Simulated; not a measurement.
# Pb2Ti2O6, PBE: a self-consistent calculation at fixed positions

Program: an electronic-structure code (development build), plane waves with its own PAW datasets. The cell matches entry 2107532 of the Crystallography Open Database, at 0.961 times its volume per atom.

## Input

Lengths are in Å, energies in eV and positions fractional. Keys for the starting density, mixing and convergence are left out.

```yaml
crystal:
  lattice:
    - [3.915278, 3.915278, 0.0]
    - [0.0, 3.915278, 3.915278]
    - [3.915278, 0.0, 3.915278]
  atoms:
    - { symbol: Pb, position: [0.0, 0.0, 0.0] }
    - { symbol: Pb, position: [0.5, 0.5, 0.5] }
    - { symbol: Ti, position: [0.25, 0.25, 0.25] }
    - { symbol: Ti, position: [0.75, 0.75, 0.75] }
    - { symbol: O, position: [0.0, 0.5, 0.0] }
    - { symbol: O, position: [0.5, 0.0, 0.5] }
    - { symbol: O, position: [0.0, 0.0, 0.5] }
    - { symbol: O, position: [0.5, 0.5, 0.0] }
    - { symbol: O, position: [0.0, 0.5, 0.5] }
    - { symbol: O, position: [0.5, 0.0, 0.0] }
kpoints:
  mp_grid: { grid: [4, 4, 4], shift: [0.0, 0.0, 0.0] }
magnetization:
  spin_polarized: false
scf:
  occupations: { method: fermi_dirac }
hamiltonian:
  pseudopotentials: { kind: paw }
  xc: pbe
basis:
  ecutwfc: 420
```

## Result

- Free energy: -32224.5645 eV per cell, -3222.4564 eV per atom (its zero depends on the PAW datasets)
- Energy extrapolated to zero smearing: -32224.5644 eV per cell
- Valence electrons: 88
- k-points at the start of the run: 8
- Spin: not polarised

Electrons near each atom are the smooth valence density's integral over a sphere (radii in Å: Pb 1.40, Ti 1.40, O 0.95). The spheres may overlap, only waves up to 11 Å⁻¹ are summed, and the values aren't ionic charges.

| Atom | Electrons |
|---|---|
| Pb 1 | 11.80 |
| Pb 2 | 11.80 |
| Ti 3 | 12.01 |
| Ti 4 | 12.01 |
| O 5 | 5.71 |
| O 6 | 5.71 |
| O 7 | 5.71 |
| O 8 | 5.71 |
| O 9 | 5.71 |
| O 10 | 5.71 |

Long-wave Fourier components of the smooth valence density, as its integral over the cell times exp(-iG·r), in electrons:

| h k l | d, Å | Re | Im |
|---|---|---|---|
| 0 1 1 | 3.915 | -8.72 | 0.00 |
| 1 0 1 | 3.915 | -8.72 | 0.00 |
| 1 1 0 | 3.915 | -8.72 | 0.00 |
| 0 1 -1 | 2.768 | 18.5 | 0.00 |
| 1 0 -1 | 2.768 | 18.5 | 0.00 |
| 1 1 2 | 2.768 | 18.5 | 0.00 |
| 1 2 1 | 2.768 | 18.5 | 0.00 |
| 1 -1 0 | 2.768 | 18.5 | 0.00 |
| 2 1 1 | 2.768 | 18.5 | 0.00 |
| 0 0 2 | 2.260 | 20.7 | 0.00 |
| 0 2 0 | 2.260 | 20.7 | 0.00 |
| 2 0 0 | 2.260 | 20.7 | 0.00 |
| 2 2 2 | 2.260 | 20.7 | 0.00 |
| 0 2 2 | 1.958 | 35.2 | 0.00 |

This state isn't known to be the ground state.
